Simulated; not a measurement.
# O6Cl2Rb6C2, PBE: a self-consistent calculation at fixed positions

Program: an electronic-structure code (development build), plane waves with its own PAW datasets. The cell is a known structure type with other elements put in, then strained and with its atoms displaced. It was generated, and needn't be a real material.

## Input

Lengths are in Å, energies in eV and positions fractional. Keys for the starting density, mixing and convergence are left out.

```yaml
crystal:
  lattice:
    - [3.887137, 2.310644, 5.8469]
    - [-3.975265, 2.32847, 5.89894]
    - [-0.028626, -4.615314, 5.863733]
  atoms:
    - { symbol: O, position: [0.925616, 0.757736, 0.567987] }
    - { symbol: O, position: [0.576716, 0.910114, 0.766661] }
    - { symbol: O, position: [0.768167, 0.564402, 0.909707] }
    - { symbol: O, position: [0.062407, 0.2595, 0.426769] }
    - { symbol: O, position: [0.404399, 0.094228, 0.259241] }
    - { symbol: O, position: [0.228928, 0.436936, 0.102986] }
    - { symbol: Cl, position: [0.997051, 0.011068, 0.986422] }
    - { symbol: Cl, position: [0.49599, 0.526133, 0.482453] }
    - { symbol: Rb, position: [0.299734, 0.759311, 0.201022] }
    - { symbol: Rb, position: [0.185987, 0.337739, 0.741291] }
    - { symbol: Rb, position: [0.74831, 0.157188, 0.322939] }
    - { symbol: Rb, position: [0.666518, 0.266425, 0.812935] }
    - { symbol: Rb, position: [0.817741, 0.693999, 0.251013] }
    - { symbol: Rb, position: [0.244088, 0.827374, 0.680242] }
    - { symbol: C, position: [0.74968, 0.747487, 0.747067] }
    - { symbol: C, position: [0.238421, 0.236966, 0.272384] }
kpoints:
  mp_grid: { grid: [3, 3, 3], shift: [0.5, 0.0, 0.5] }
magnetization:
  spin_polarized: false
scf:
  occupations: { method: cold, width: 0.2577 }
  lower_state_search: "off"
hamiltonian:
  pseudopotentials: { kind: paw }
  xc: pbe
basis:
  ecutwfc: 420
```

## Result

- Free energy: -25678.2837 eV per cell, -1604.8927 eV per atom (its zero depends on the PAW datasets)
- Energy extrapolated to zero smearing: -25678.2837 eV per cell
- Valence electrons: 112
- k-points at the start of the run: 14
- Spin: not polarised

Electrons near each atom are the smooth valence density's integral over a sphere (radii in Å: O 0.95, Cl 1.28, Rb 1.40, C 1.06). The spheres may overlap, only waves up to 11 Å⁻¹ are summed, and the values aren't ionic charges.

| Atom | Electrons |
|---|---|
| O 1 | 5.76 |
| O 2 | 5.85 |
| O 3 | 5.77 |
| O 4 | 5.87 |
| O 5 | 6.02 |
| O 6 | 5.69 |
| Cl 7 | 6.43 |
| Cl 8 | 6.45 |
| Rb 9 | 7.57 |
| Rb 10 | 7.53 |
| Rb 11 | 7.53 |
| Rb 12 | 7.53 |
| Rb 13 | 7.55 |
| Rb 14 | 7.55 |
| C 15 | 5.07 |
| C 16 | 5.56 |

Long-wave Fourier components of the smooth valence density, as its integral over the cell times exp(-iG·r), in electrons:

| h k l | d, Å | Re | Im |
|---|---|---|---|
| 0 0 1 | 6.447 | -2.87 | -0.86 |
| 0 1 0 | 6.414 | -0.13 | 1.55 |
| 1 0 0 | 6.343 | 2.52 | -0.94 |
| 1 1 1 | 5.870 | 1.40 | 0.46 |
| 1 1 0 | 5.455 | -5.38 | 0.64 |
| 0 1 1 | 5.422 | -4.92 | -1.90 |
| 1 0 1 | 5.374 | -6.31 | 0.63 |
| 0 1 -1 | 3.993 | 4.94 | 0.25 |
| 1 0 -1 | 3.977 | 7.44 | 1.85 |
| 1 -1 0 | 3.931 | 5.00 | 0.46 |
| 1 2 1 | 3.725 | 25.7 | -1.93 |
| 1 1 2 | 3.712 | 25.9 | -1.39 |
| 2 1 1 | 3.683 | 25.0 | 1.60 |
| 1 1 -1 | 3.404 | -1.94 | -0.43 |

This state isn't known to be the ground state.
